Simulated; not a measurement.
# O3ClK, a composed functional: a self-consistent calculation at fixed positions

Program: an electronic-structure code (development build), plane waves with its own PAW datasets. The cell is strained, with displaced atoms. It was generated, and needn't be a real material.

## Input

Lengths are in Å, energies in eV and positions fractional. Keys for the starting density, mixing and convergence are left out.

```yaml
crystal:
  lattice:
    - [4.245441, -0.009087, 0.003038]
    - [0.346199, 4.208653, 0.000107]
    - [0.357573, 0.32413, 4.210594]
  atoms:
    - { symbol: O, position: [0.580337, 0.610325, 0.131644] }
    - { symbol: O, position: [0.150152, 0.63737, 0.623518] }
    - { symbol: O, position: [0.633044, 0.126333, 0.583152] }
    - { symbol: Cl, position: [0.526913, 0.490725, 0.562239] }
    - { symbol: K, position: [0.993899, 0.01577, 0.958773] }
kpoints:
  mp_grid: { grid: [4, 4, 4], shift: [0.5, 0.5, 0.0] }
magnetization:
  spin_polarized: false
scf:
  occupations: { method: fermi_dirac, width: 0.0695 }
  lower_state_search: "off"
hamiltonian:
  pseudopotentials: { kind: paw }
  xc: { exchange: r2scan, correlation: pbe }
basis:
  ecutwfc: 500
```

## Result

- Free energy: -4325.0131 eV per cell, -865.0026 eV per atom (its zero depends on the PAW datasets)
- Energy extrapolated to zero smearing: -4325.0131 eV per cell
- Valence electrons: 34
- k-points at the start of the run: 32
- Spin: not polarised

Electrons near each atom are the smooth valence density's integral over a sphere (radii in Å: O 0.95, Cl 1.28, K 1.40). The spheres may overlap, only waves up to 11 Å⁻¹ are summed, and the values aren't ionic charges.

| Atom | Electrons |
|---|---|
| O 1 | 5.50 |
| O 2 | 5.65 |
| O 3 | 5.77 |
| Cl 4 | 7.17 |
| K 5 | 8.00 |

Long-wave Fourier components of the smooth valence density, as the integral over the cell of the density times exp(-iG·r), in electrons:

| h k l | d, Å | Re | Im |
|---|---|---|---|
| 1 0 0 | 4.219 | -2.95 | 3.19 |
| 0 0 1 | 4.210 | -2.47 | 5.70 |
| 0 1 0 | 4.197 | -1.85 | 2.76 |
| 1 0 1 | 3.105 | 8.31 | 4.26 |
| 0 1 1 | 3.094 | 6.57 | 4.08 |
| 1 1 0 | 3.091 | 11.4 | 3.89 |
| 1 -1 0 | 2.872 | 3.12 | 1.32 |
| 1 0 -1 | 2.869 | 3.32 | -2.41 |
| 0 1 -1 | 2.864 | 2.96 | -0.23 |
| 1 1 1 | 2.640 | -5.08 | -6.88 |
| 1 -1 1 | 2.374 | 10.4 | -4.19 |
| 1 -1 -1 | 2.371 | 9.81 | 6.35 |
| 1 1 -1 | 2.366 | 8.58 | -9.43 |
| 2 0 0 | 2.109 | 4.96 | -9.30 |

This state isn't known to be the ground state.
